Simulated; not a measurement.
# Sm2Pt4, r2SCAN: a self-consistent calculation at fixed positions

Program: an electronic-structure code (development build), plane waves with its own PAW datasets. The cell is strained, with displaced atoms. It was generated, and needn't be a real material.

## Input

Lengths are in Å, energies in eV and positions fractional. Keys for the starting density, mixing and convergence are left out.

```yaml
crystal:
  lattice:
    - [-0.01457, 3.737424, 3.792809]
    - [4.001168, -0.04901, 3.827249]
    - [3.88378, 3.654477, 0.068378]
  atoms:
    - { symbol: Sm, position: [0.995001, 0.026694, 0.941673] }
    - { symbol: Sm, position: [0.207332, 0.223312, 0.251064] }
    - { symbol: Pt, position: [0.61403, 0.643246, 0.602765] }
    - { symbol: Pt, position: [0.097751, 0.626775, 0.66514] }
    - { symbol: Pt, position: [0.606996, 0.65555, 0.181526] }
    - { symbol: Pt, position: [0.641065, 0.156435, 0.590042] }
kpoints:
  mp_grid: { grid: [4, 4, 4], shift: [0.0, 0.0, 0.5] }
magnetization:
  spin_polarized: true
scf:
  occupations: { method: fermi_dirac }
hamiltonian:
  pseudopotentials: { kind: paw }
  xc: r2scan
basis:
  ecutwfc: 500
```

## Result

- Free energy: -66667.2535 eV per cell, -11111.2089 eV per atom (its zero depends on the PAW datasets)
- Energy extrapolated to zero smearing: -66667.1355 eV per cell
- Valence electrons: 104
- k-points at the start of the run: 32
- Spin: collinear
- Total spin moment of the cell: about 11.5 μB

Electrons near each atom are the smooth valence density's integral over a sphere (radii in Å: Sm 1.40, Pt 1.40). The spheres may overlap, only waves up to 11 Å⁻¹ are summed, and the values aren't ionic charges. The spin moments are the program's own, from other spheres that don't overlap.

| Atom | Electrons | Spin moment, μB |
|---|---|---|
| Sm 1 | 13.89 | 5.56 |
| Sm 2 | 13.96 | 5.50 |
| Pt 3 | 17.46 | -0.05 |
| Pt 4 | 17.24 | -0.06 |
| Pt 5 | 17.56 | -0.04 |
| Pt 6 | 17.30 | -0.06 |

Long-wave Fourier components of the smooth valence density, as its integral over the cell times exp(-iG·r), in electrons:

| h k l | d, Å | Re | Im |
|---|---|---|---|
| 0 1 0 | 4.475 | -5.30 | 7.76 |
| 1 0 0 | 4.426 | -4.35 | 10.1 |
| 1 1 1 | 4.402 | -19.4 | 1.06 |
| 0 0 1 | 4.299 | -13.6 | 7.94 |
| 0 1 1 | 3.947 | 3.39 | -1.09 |
| 1 1 0 | 3.775 | 1.01 | -6.58 |
| 1 0 1 | 3.719 | 7.83 | 1.31 |
| 1 2 1 | 2.765 | 13.0 | 1.11 |
| 1 -1 0 | 2.755 | 15.2 | 4.47 |
| 1 0 -1 | 2.692 | 16.1 | -12.7 |
| 2 1 1 | 2.662 | 12.7 | -0.15 |
| 1 1 2 | 2.661 | 15.7 | 10.2 |
| 0 1 -1 | 2.636 | 14.2 | -0.32 |
| 0 2 1 | 2.396 | 17.0 | 20.7 |

This state isn't known to be the ground state. An open f shell has many self-consistent states, and a run often ends in a higher one.
